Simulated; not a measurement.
# Ca, r2SCAN: a self-consistent calculation at fixed positions

Program: an electronic-structure code (development build), plane waves with its own PAW datasets. The cell is a known structure type with other elements put in, at an estimated volume. It was generated, and needn't be a real material.

## Input

Lengths are in Å, energies in eV and positions fractional. Keys for the starting density, mixing and convergence are left out.

```yaml
crystal:
  lattice:
    - [-2.099338, 2.099338, 2.099338]
    - [2.099338, -2.099338, 2.099338]
    - [2.099338, 2.099338, -2.099338]
  atoms:
    - { symbol: Ca, position: [0.0, 0.0, 0.0] }
kpoints:
  mp_grid: { grid: [6, 6, 6], shift: [0.5, 0.5, 0.5] }
magnetization:
  spin_polarized: false
scf:
  occupations: { method: gaussian, width: 0.0236 }
  lower_state_search: "off"
hamiltonian:
  pseudopotentials: { kind: paw }
  xc: r2scan
basis:
  ecutwfc: 500
```

## Result

- Free energy: -1821.5886 eV per cell, -1821.5886 eV per atom (its zero depends on the PAW datasets)
- Energy extrapolated to zero smearing: -1821.5877 eV per cell
- Valence electrons: 10
- k-points at the start of the run: 14
- Spin: not polarised

Electrons near each atom are the smooth valence density's integral over a sphere (radii in Å: Ca 1.40). The spheres may overlap, only waves up to 11 Å⁻¹ are summed, and the values aren't ionic charges.

| Atom | Electrons |
|---|---|
| Ca 1 | 8.37 |

Long-wave Fourier components of the smooth valence density, as its integral over the cell times exp(-iG·r), in electrons:

| h k l | d, Å | Re | Im |
|---|---|---|---|
| 0 0 1 | 2.969 | 5.48 | 0.00 |
| 0 1 0 | 2.969 | 5.48 | 0.00 |
| 0 1 -1 | 2.969 | 5.48 | 0.00 |
| 1 0 0 | 2.969 | 5.48 | 0.00 |
| 1 0 -1 | 2.969 | 5.48 | 0.00 |
| 1 -1 0 | 2.969 | 5.48 | 0.00 |
| 1 1 -1 | 2.099 | 3.91 | 0.00 |
| 1 -1 1 | 2.099 | 3.91 | 0.00 |
| 1 -1 -1 | 2.099 | 3.91 | 0.00 |
| 0 1 1 | 1.714 | 2.76 | 0.00 |
| 0 1 -2 | 1.714 | 2.76 | 0.00 |
| 0 2 -1 | 1.714 | 2.76 | 0.00 |
| 1 0 1 | 1.714 | 2.76 | 0.00 |
| 1 0 -2 | 1.714 | 2.76 | 0.00 |

This state isn't known to be the ground state.
